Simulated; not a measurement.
# Pb2Cl2N2H2, r2SCAN: a self-consistent calculation at fixed positions

Program: an electronic-structure code (development build), plane waves with its own PAW datasets. The cell is a known structure type with other elements put in, at an estimated volume. It was generated, and needn't be a real material.

## Input

Lengths are in Å, energies in eV and positions fractional. Keys for the starting density, mixing and convergence are left out.

```yaml
crystal:
  lattice:
    - [0.0, 3.991549, 0.0]
    - [5.412903, -1.995775, 0.0]
    - [-2.114166, 1.995775, -6.407642]
  atoms:
    - { symbol: Pb, position: [0.1719, 0.103, 0.7592] }
    - { symbol: Pb, position: [0.8281, 0.897, 0.2408] }
    - { symbol: Cl, position: [0.4332, 0.6754, 0.809] }
    - { symbol: Cl, position: [0.5668, 0.3246, 0.191] }
    - { symbol: "N", position: [0.198, 0.805, 0.409] }
    - { symbol: "N", position: [0.802, 0.195, 0.591] }
    - { symbol: H, position: [0.108, 0.626, 0.41] }
    - { symbol: H, position: [0.892, 0.374, 0.59] }
kpoints:
  mp_grid: { grid: [5, 4, 3], shift: [0.0, 0.0, 0.0] }
magnetization:
  spin_polarized: false
scf:
  occupations: { method: tetrahedron }
  lower_state_search: "off"
hamiltonian:
  pseudopotentials: { kind: paw }
  xc: r2scan
basis:
  ecutwfc: 500
```

## Result

- Free energy: -26811.2319 eV per cell, -3351.4040 eV per atom (its zero depends on the PAW datasets)
- Valence electrons: 54
- k-points at the start of the run: 31
- Spin: not polarised

Electrons near each atom are the smooth valence density's integral over a sphere (radii in Å: Pb 1.40, Cl 1.28, N 1.02, H 0.66). The spheres may overlap, only waves up to 11 Å⁻¹ are summed, and the values aren't ionic charges.

| Atom | Electrons |
|---|---|
| Pb 1 | 11.82 |
| Pb 2 | 11.82 |
| Cl 3 | 6.17 |
| Cl 4 | 6.17 |
| N 5 | 4.94 |
| N 6 | 4.94 |
| H 7 | 1.06 |
| H 8 | 1.06 |

Long-wave Fourier components of the smooth valence density, as its integral over the cell times exp(-iG·r), in electrons:

| h k l | d, Å | Re | Im |
|---|---|---|---|
| 0 0 1 | 6.408 | -3.51 | 0.00 |
| 0 1 0 | 5.140 | 14.2 | 0.00 |
| 0 1 -1 | 4.813 | -11.1 | 0.00 |
| 1 0 0 | 3.687 | 3.70 | 0.00 |
| 1 -1 1 | 3.687 | 3.70 | 0.00 |
| 0 1 1 | 3.509 | 5.55 | 0.00 |
| 1 0 1 | 3.470 | 8.58 | 0.00 |
| 1 -1 0 | 3.470 | 8.58 | 0.00 |
| 0 1 -2 | 3.207 | 1.17 | 0.00 |
| 0 0 2 | 3.204 | -17.9 | 0.00 |
| 1 0 -1 | 2.978 | -16.1 | 0.00 |
| 1 -1 2 | 2.978 | -16.1 | 0.00 |
| 0 2 -1 | 2.695 | -15.9 | 0.00 |
| 1 1 0 | 2.675 | 8.67 | 0.00 |

This state isn't known to be the ground state.
